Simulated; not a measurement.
# Gd3Al7Ag2, a composed functional: a self-consistent calculation at fixed positions

Program: an electronic-structure code (development build), plane waves with its own PAW datasets. The cell is disordered. It was generated, and needn't be a real material.

## Input

Lengths are in Å, energies in eV and positions fractional. Keys for the starting density, mixing and convergence are left out.

```yaml
crystal:
  lattice:
    - [5.822076, -0.730001, 0.492879]
    - [-0.84946, 6.083702, 0.809892]
    - [-0.385181, 0.375743, 7.052145]
  atoms:
    - { symbol: Gd, position: [0.937911, 0.494151, 0.128412] }
    - { symbol: Gd, position: [0.546856, 0.964086, 0.859108] }
    - { symbol: Gd, position: [0.718135, 0.573361, 0.621156] }
    - { symbol: Al, position: [0.826078, 0.182988, 0.499394] }
    - { symbol: Al, position: [0.66019, 0.913156, 0.295632] }
    - { symbol: Al, position: [0.170707, 0.762887, 0.409048] }
    - { symbol: Al, position: [0.410903, 0.529439, 0.31137] }
    - { symbol: Al, position: [0.047822, 0.880433, 0.807781] }
    - { symbol: Al, position: [0.241487, 0.152624, 0.511734] }
    - { symbol: Al, position: [0.073156, 0.068545, 0.180706] }
    - { symbol: Ag, position: [0.438429, 0.368279, 0.004729] }
    - { symbol: Ag, position: [0.064021, 0.306095, 0.781983] }
kpoints:
  mp_grid: { grid: [3, 3, 3], shift: [0.0, 0.5, 0.5] }
magnetization:
  spin_polarized: false
scf:
  occupations: { method: fermi_dirac, width: 0.0197 }
  lower_state_search: standard
hamiltonian:
  pseudopotentials: { kind: paw }
  xc: { exchange: r2scan, correlation: pbesol }
basis:
  ecutwfc: 500
```

## Result

- Free energy: -47068.8731 eV per cell, -3922.4061 eV per atom (its zero depends on the PAW datasets)
- Energy extrapolated to zero smearing: -47068.8668 eV per cell
- Valence electrons: 113
- k-points at the start of the run: 14
- Spin: not polarised

Electrons near each atom are the smooth valence density's integral over a sphere (radii in Å: Gd 1.40, Al 1.40, Ag 1.40). The spheres may overlap, only waves up to 11 Å⁻¹ are summed, and the values aren't ionic charges.

| Atom | Electrons |
|---|---|
| Gd 1 | 15.95 |
| Gd 2 | 15.89 |
| Gd 3 | 16.00 |
| Al 4 | 2.34 |
| Al 5 | 2.28 |
| Al 6 | 2.28 |
| Al 7 | 2.40 |
| Al 8 | 2.24 |
| Al 9 | 2.36 |
| Al 10 | 2.27 |
| Ag 11 | 18.25 |
| Ag 12 | 18.27 |

Long-wave Fourier components of the smooth valence density, as its integral over the cell times exp(-iG·r), in electrons:

| h k l | d, Å | Re | Im |
|---|---|---|---|
| 0 0 1 | 6.925 | 24.3 | 23.1 |
| 0 1 0 | 5.881 | -26.2 | -18.2 |
| 1 0 0 | 5.691 | -0.63 | 9.30 |
| 0 1 1 | 5.010 | 3.42 | -9.54 |
| 1 -1 0 | 4.739 | 1.00 | 0.88 |
| 1 0 1 | 4.564 | -11.9 | -15.0 |
| 1 0 -1 | 4.247 | -5.64 | -5.04 |
| 1 -1 -1 | 4.111 | 6.66 | -1.03 |
| 0 1 -1 | 4.093 | -11.4 | -22.1 |
| 1 -1 1 | 3.738 | -19.4 | 9.02 |
| 1 1 0 | 3.650 | -28.5 | -12.7 |
| 1 1 1 | 3.487 | 3.74 | 3.10 |
| 0 0 2 | 3.463 | -1.68 | -5.53 |
| 0 1 2 | 3.288 | -2.44 | 30.5 |

This state isn't known to be the ground state.
